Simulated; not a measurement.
# Se4Tl2Fe2, PBEsol with spin-orbit coupling: a self-consistent calculation at fixed positions

Program: an electronic-structure code (development build), plane waves with its own PAW datasets. The cell matches entry 1524708 of the Crystallography Open Database, at 0.985 times its volume per atom.

## Input

Lengths are in Å, energies in eV and positions fractional. Keys for the starting density, mixing and convergence are left out.

```yaml
crystal:
  lattice:
    - [0.0, 5.462257, 0.0]
    - [5.956248, -2.731129, 0.0]
    - [3.33928, 0.0, -6.236883]
  atoms:
    - { symbol: Se, position: [0.5357, 0.0714, 0.7101] }
    - { symbol: Se, position: [0.4643, 0.9286, 0.2899] }
    - { symbol: Tl, position: [0.1752, 0.3504, 0.3686] }
    - { symbol: Tl, position: [0.8248, 0.6496, 0.6314] }
    - { symbol: Fe, position: [0.2493, 0.0, 0.0], spin: 4, spin_axis: [0.47201, 0.0, -0.88159] }
    - { symbol: Fe, position: [0.7507, 0.0, 0.0], spin: -4, spin_axis: [0.47201, 0.0, -0.88159] }
    - { symbol: Se, position: [0.1783, 0.3566, 0.9093] }
    - { symbol: Se, position: [0.8217, 0.6434, 0.0907] }
kpoints:
  mp_grid: { grid: [4, 4, 3], shift: [0.0, 0.0, 0.0] }
magnetization:
  noncollinear: true
  spin_orbit: true
scf:
  occupations: { method: fermi_dirac, width: 0.0429 }
hamiltonian:
  pseudopotentials: { kind: paw_fr }
  xc: pbesol
basis:
  ecutwfc: 420
```

## Result

- Free energy: -53259.0416 eV per cell, -6657.3802 eV per atom (its zero depends on the PAW datasets)
- Energy extrapolated to zero smearing: -53259.0393 eV per cell
- Valence electrons: 122
- k-points at the start of the run: 30
- Spin: spinor wavefunctions
- Total spin moment of the cell: about (0.0, 0.0, 0.0) μB

Electrons near each atom are the smooth valence density's integral over a sphere (radii in Å: Se 1.40, Tl 1.40, Fe 1.40). The spheres may overlap, only waves up to 11 Å⁻¹ are summed, and the values aren't ionic charges. The spin moments are the program's own, under a smooth weight round each atom that overlaps its neighbours', so an atom can show some of a neighbour's spin and they needn't add up to the total.

| Atom | Electrons | Spin moment (x, y, z), μB |
|---|---|---|
| Se 1 | 15.04 | 0.00, 0.00, 0.00 |
| Se 2 | 15.04 | 0.00, 0.00, 0.00 |
| Tl 3 | 11.15 | 0.00, 0.00, 0.00 |
| Tl 4 | 11.15 | 0.00, 0.00, 0.00 |
| Fe 5 | 15.79 | 1.98, 0.00, -1.63 |
| Fe 6 | 15.79 | -1.98, 0.00, 1.63 |
| Se 7 | 15.05 | 0.00, 0.00, 0.00 |
| Se 8 | 15.05 | 0.00, 0.00, 0.00 |

Long-wave Fourier components of the smooth valence density, as its integral over the cell times exp(-iG·r), in electrons:

| h k l | d, Å | Re | Im |
|---|---|---|---|
| 0 0 1 | 6.237 | 31.5 | 0.00 |
| 0 1 1 | 5.492 | 27.1 | 0.00 |
| 0 1 0 | 5.251 | 23.8 | 0.00 |
| 1 -1 0 | 4.846 | -5.59 | 0.00 |
| 1 0 0 | 4.846 | -5.59 | 0.00 |
| 1 -1 -1 | 4.308 | 5.25 | 0.00 |
| 1 0 1 | 4.308 | 5.25 | 0.00 |
| 0 1 2 | 3.504 | 25.1 | 0.00 |
| 1 0 -1 | 3.477 | 13.6 | 0.00 |
| 1 -1 1 | 3.477 | 13.6 | 0.00 |
| 0 1 -1 | 3.319 | 2.39 | 0.00 |
| 1 -2 -1 | 3.201 | -18.9 | 0.00 |
| 1 1 1 | 3.201 | -18.9 | 0.00 |
| 0 0 2 | 3.118 | 11.8 | 0.00 |

This state isn't known to be the ground state.
